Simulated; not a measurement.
# O12Hg4Co4, PBE +U: a self-consistent calculation at fixed positions

Program: an electronic-structure code (development build), plane waves with its own PAW datasets. The cell is a known structure type with other elements put in, at an estimated volume. It was generated, and needn't be a real material.

## Input

Lengths are in Å, energies in eV and positions fractional. Keys for the starting density, mixing and convergence are left out.

```yaml
crystal:
  lattice:
    - [3.8141618, -4.15860424, 0.0]
    - [1.27138694, -4.15860424, -6.30839525]
    - [2.54277487, 0.0, -6.30839525]
  atoms:
    - { symbol: O, position: [0.0885, 0.7655, 0.9845] }
    - { symbol: O, position: [0.5885, 0.2655, 0.4845] }
    - { symbol: O, position: [0.4115, 0.7345, 0.5155] }
    - { symbol: O, position: [0.9115, 0.2345, 0.0155] }
    - { symbol: Hg, position: [0.0, 0.0, 0.0] }
    - { symbol: Hg, position: [0.5, 0.5, 0.5] }
    - { symbol: Hg, position: [0.25, 0.75, 0.75] }
    - { symbol: Hg, position: [0.75, 0.25, 0.25] }
    - { symbol: O, position: [0.039, 0.235, 0.324] }
    - { symbol: O, position: [0.539, 0.735, 0.824] }
    - { symbol: O, position: [0.152, 0.574, 0.485] }
    - { symbol: O, position: [0.652, 0.074, 0.985] }
    - { symbol: O, position: [0.461, 0.265, 0.176] }
    - { symbol: O, position: [0.961, 0.765, 0.676] }
    - { symbol: O, position: [0.348, 0.926, 0.015] }
    - { symbol: O, position: [0.848, 0.426, 0.515] }
    - { symbol: Co, position: [0.2485, 0.2455, 0.0045] }
    - { symbol: Co, position: [0.7485, 0.7455, 0.5045] }
    - { symbol: Co, position: [0.2515, 0.2545, 0.4955] }
    - { symbol: Co, position: [0.7515, 0.7545, 0.9955] }
kpoints:
  mp_grid: { grid: [4, 5, 5], shift: [0.5, 0.0, 0.5] }
magnetization:
  spin_polarized: true
scf:
  occupations: { method: fermi_dirac }
hamiltonian:
  pseudopotentials: { kind: paw }
  xc: pbe
  hubbard:
    projectors: all-electron-ortho-atomic
    sites: [{ species: Co, l: d, u_eff: 3.16 }]
basis:
  ecutwfc: 420
```

## Result

- Free energy: -82458.3660 eV per cell, -4122.9183 eV per atom (its zero depends on the PAW datasets)
- Energy extrapolated to zero smearing: -82458.2728 eV per cell
- Valence electrons: 220
- k-points at the start of the run: 50 (the crystal's symmetry wasn't imposed)
- Spin: collinear

Electrons near each atom are the smooth valence density's integral over a sphere (radii in Å: O 0.95, Hg 1.40, Co 1.39). The spheres may overlap, only waves up to 11 Å⁻¹ are summed, and the values aren't ionic charges. The spin moments are the program's own, from other spheres that don't overlap.

| Atom | Electrons | Spin moment, μB |
|---|---|---|
| O 1 | 6.50 | -0.01 |
| O 2 | 6.50 | 0.01 |
| O 3 | 6.50 | -0.01 |
| O 4 | 6.50 | 0.01 |
| Hg 5 | 23.06 | 0.00 |
| Hg 6 | 23.06 | 0.00 |
| Hg 7 | 23.06 | -0.06 |
| Hg 8 | 23.06 | 0.06 |
| O 9 | 6.32 | -0.02 |
| O 10 | 6.32 | 0.02 |
| O 11 | 6.32 | -0.02 |
| O 12 | 6.32 | 0.02 |
| O 13 | 6.32 | -0.02 |
| O 14 | 6.32 | 0.02 |
| O 15 | 6.32 | -0.02 |
| O 16 | 6.32 | 0.02 |
| Co 17 | 18.02 | -1.81 |
| Co 18 | 18.02 | 1.81 |
| Co 19 | 18.02 | -1.81 |
| Co 20 | 18.02 | 1.81 |

Long-wave Fourier components of the smooth valence density, as its integral over the cell times exp(-iG·r), in electrons:

| h k l | d, Å | Re | Im |
|---|---|---|---|
| 1 1 0 | 4.159 | 9.56 | 0.00 |
| 1 0 -1 | 3.472 | 3.51 | 0.00 |
| 1 2 1 | 3.472 | -3.51 | 0.00 |
| 0 2 2 | 3.154 | 7.94 | 0.00 |
| 1 3 2 | 2.513 | 74.5 | 0.00 |
| 1 -1 -2 | 2.513 | 74.5 | 0.00 |
| 1 0 1 | 2.432 | 33.1 | 0.00 |
| 2 1 1 | 2.432 | 33.1 | 0.00 |
| 1 1 2 | 2.269 | -28.7 | 0.00 |
| 1 -1 0 | 2.269 | 28.7 | 0.00 |
| 2 2 2 | 2.269 | 28.7 | 0.00 |
| 2 0 0 | 2.269 | -28.7 | 0.00 |
| 2 2 0 | 2.079 | 44.6 | 0.00 |
| 2 1 -1 | 1.975 | 11.4 | 0.00 |

This state isn't known to be the ground state.
